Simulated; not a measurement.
# V2O2, PBE +U: a self-consistent calculation at fixed positions

Program: an electronic-structure code (development build), plane waves with its own PAW datasets. The cell is a known structure type with other elements put in, at an estimated volume. It was generated, and needn't be a real material.

## Input

Lengths are in Å, energies in eV and positions fractional. Keys for the starting density, mixing and convergence are left out.

```yaml
crystal:
  lattice:
    - [2.22593345, 2.22593345, 0.0]
    - [-2.22593345, 2.22593345, 0.0]
    - [0.0, 0.0, 4.4518669]
  atoms:
    - { symbol: V, position: [0.0, 0.0, 0.0], spin: 3.0 }
    - { symbol: V, position: [0.5, 0.5, 0.5], spin: 3.0 }
    - { symbol: O, position: [0.0, 0.0, 0.5] }
    - { symbol: O, position: [0.5, 0.5, 0.0] }
kpoints:
  mp_grid: { grid: [6, 6, 4], shift: [0.5, 0.5, 0.0] }
magnetization:
  spin_polarized: true
scf:
  occupations: { method: fermi_dirac, width: 0.0339 }
hamiltonian:
  pseudopotentials: { kind: paw }
  xc: pbe
  hubbard:
    projectors: all-electron-ortho-atomic
    sites: [{ species: V, l: d, u_eff: 3.41 }]
basis:
  ecutwfc: 420
```

## Result

- Free energy: -6958.3775 eV per cell, -1739.5944 eV per atom (its zero depends on the PAW datasets)
- Energy extrapolated to zero smearing: -6958.3775 eV per cell
- Valence electrons: 38
- k-points at the start of the run: 72 (the crystal's symmetry wasn't imposed)
- Spin: collinear
- Total spin moment of the cell: about 0.0 μB

Electrons near each atom are the smooth valence density's integral over a sphere (radii in Å: V 1.40, O 0.95). The spheres may overlap, only waves up to 11 Å⁻¹ are summed, and the values aren't ionic charges. The spin moments are the program's own, from other spheres that don't overlap.

| Atom | Electrons | Spin moment, μB |
|---|---|---|
| V 1 | 12.10 | -2.29 |
| V 2 | 12.10 | 2.29 |
| O 3 | 5.72 | 0.01 |
| O 4 | 5.72 | -0.01 |

Long-wave Fourier components of the smooth valence density, as its integral over the cell times exp(-iG·r), in electrons:

| h k l | d, Å | Re | Im |
|---|---|---|---|
| 0 1 1 | 2.570 | 6.90 | 0.00 |
| 0 1 -1 | 2.570 | 6.90 | 0.00 |
| 1 0 1 | 2.570 | 6.90 | 0.00 |
| 1 0 -1 | 2.570 | 6.90 | 0.00 |
| 0 0 2 | 2.226 | 20.0 | 0.00 |
| 1 1 0 | 2.226 | 20.0 | 0.00 |
| 1 -1 0 | 2.226 | 20.0 | 0.00 |
| 0 2 0 | 1.574 | 12.3 | 0.00 |
| 1 1 2 | 1.574 | 12.3 | 0.00 |
| 1 1 -2 | 1.574 | 12.3 | 0.00 |
| 1 -1 2 | 1.574 | 12.3 | 0.00 |
| 1 -1 -2 | 1.574 | 12.3 | 0.00 |
| 2 0 0 | 1.574 | 12.3 | 0.00 |
| 0 1 3 | 1.342 | 3.32 | 0.00 |

This state isn't known to be the ground state.
